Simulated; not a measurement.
# Ba2BiSbC6, PBE: a self-consistent calculation at fixed positions

Program: an electronic-structure code (development build), plane waves with its own PAW datasets. The cell is a known structure type with other elements put in, then strained and with its atoms displaced. It was generated, and needn't be a real material.

## Input

Lengths are in Å, energies in eV and positions fractional. Keys for the starting density, mixing and convergence are left out.

```yaml
crystal:
  lattice:
    - [0.012031, 6.000827, -0.022161]
    - [3.023001, -3.010045, 4.285818]
    - [3.047576, 3.022174, -4.271867]
  atoms:
    - { symbol: Ba, position: [0.216992, 0.734207, 0.257949] }
    - { symbol: Ba, position: [0.757984, 0.255407, 0.740375] }
    - { symbol: Bi, position: [0.98773, 0.987959, 0.999062] }
    - { symbol: Sb, position: [0.516246, 0.494749, 0.486635] }
    - { symbol: C, position: [0.250656, 0.302398, 0.75458] }
    - { symbol: C, position: [0.753083, 0.696111, 0.213577] }
    - { symbol: C, position: [0.229994, 0.248743, 0.305289] }
    - { symbol: C, position: [0.294753, 0.770933, 0.712159] }
    - { symbol: C, position: [0.741145, 0.736205, 0.699162] }
    - { symbol: C, position: [0.733995, 0.253809, 0.279895] }
kpoints:
  mp_grid: { grid: [4, 4, 4], shift: [0.5, 0.0, 0.0] }
magnetization:
  spin_polarized: false
scf:
  occupations: { method: fermi_dirac }
  lower_state_search: "off"
hamiltonian:
  pseudopotentials: { kind: paw }
  xc: pbe
basis:
  ecutwfc: 420
```

## Result

- Free energy: -32262.4041 eV per cell, -3226.2404 eV per atom (its zero depends on the PAW datasets)
- Energy extrapolated to zero smearing: -32262.2780 eV per cell
- Valence electrons: 74
- k-points at the start of the run: 32
- Spin: not polarised

Electrons near each atom are the smooth valence density's integral over a sphere (radii in Å: Ba 1.40, Bi 1.40, Sb 1.40, C 1.06). The spheres may overlap, only waves up to 11 Å⁻¹ are summed, and the values aren't ionic charges.

| Atom | Electrons |
|---|---|
| Ba 1 | 7.48 |
| Ba 2 | 7.49 |
| Bi 3 | 13.11 |
| Sb 4 | 14.43 |
| C 5 | 3.57 |
| C 6 | 3.66 |
| C 7 | 3.57 |
| C 8 | 3.52 |
| C 9 | 3.73 |
| C 10 | 3.69 |

Long-wave Fourier components of the smooth valence density, as its integral over the cell times exp(-iG·r), in electrons:

| h k l | d, Å | Re | Im |
|---|---|---|---|
| 0 1 0 | 4.949 | -3.48 | 0.39 |
| 0 0 1 | 4.945 | -3.92 | -0.87 |
| 1 -1 1 | 4.926 | -3.18 | 0.54 |
| 1 0 0 | 4.892 | 0.23 | 2.41 |
| 1 0 1 | 4.276 | 16.7 | -0.61 |
| 0 1 -1 | 4.268 | 16.1 | 0.18 |
| 1 -1 0 | 4.259 | 16.0 | -1.75 |
| 0 1 1 | 3.035 | 18.8 | 2.52 |
| 1 -1 2 | 3.028 | 19.6 | 0.00 |
| 1 -2 1 | 3.023 | 19.5 | -1.96 |
| 1 1 0 | 3.014 | 18.7 | -0.08 |
| 1 0 -1 | 3.006 | 18.7 | 0.89 |
| 2 -1 1 | 3.000 | 18.5 | 0.32 |
| 1 0 2 | 2.587 | 1.16 | 0.38 |

This state isn't known to be the ground state.
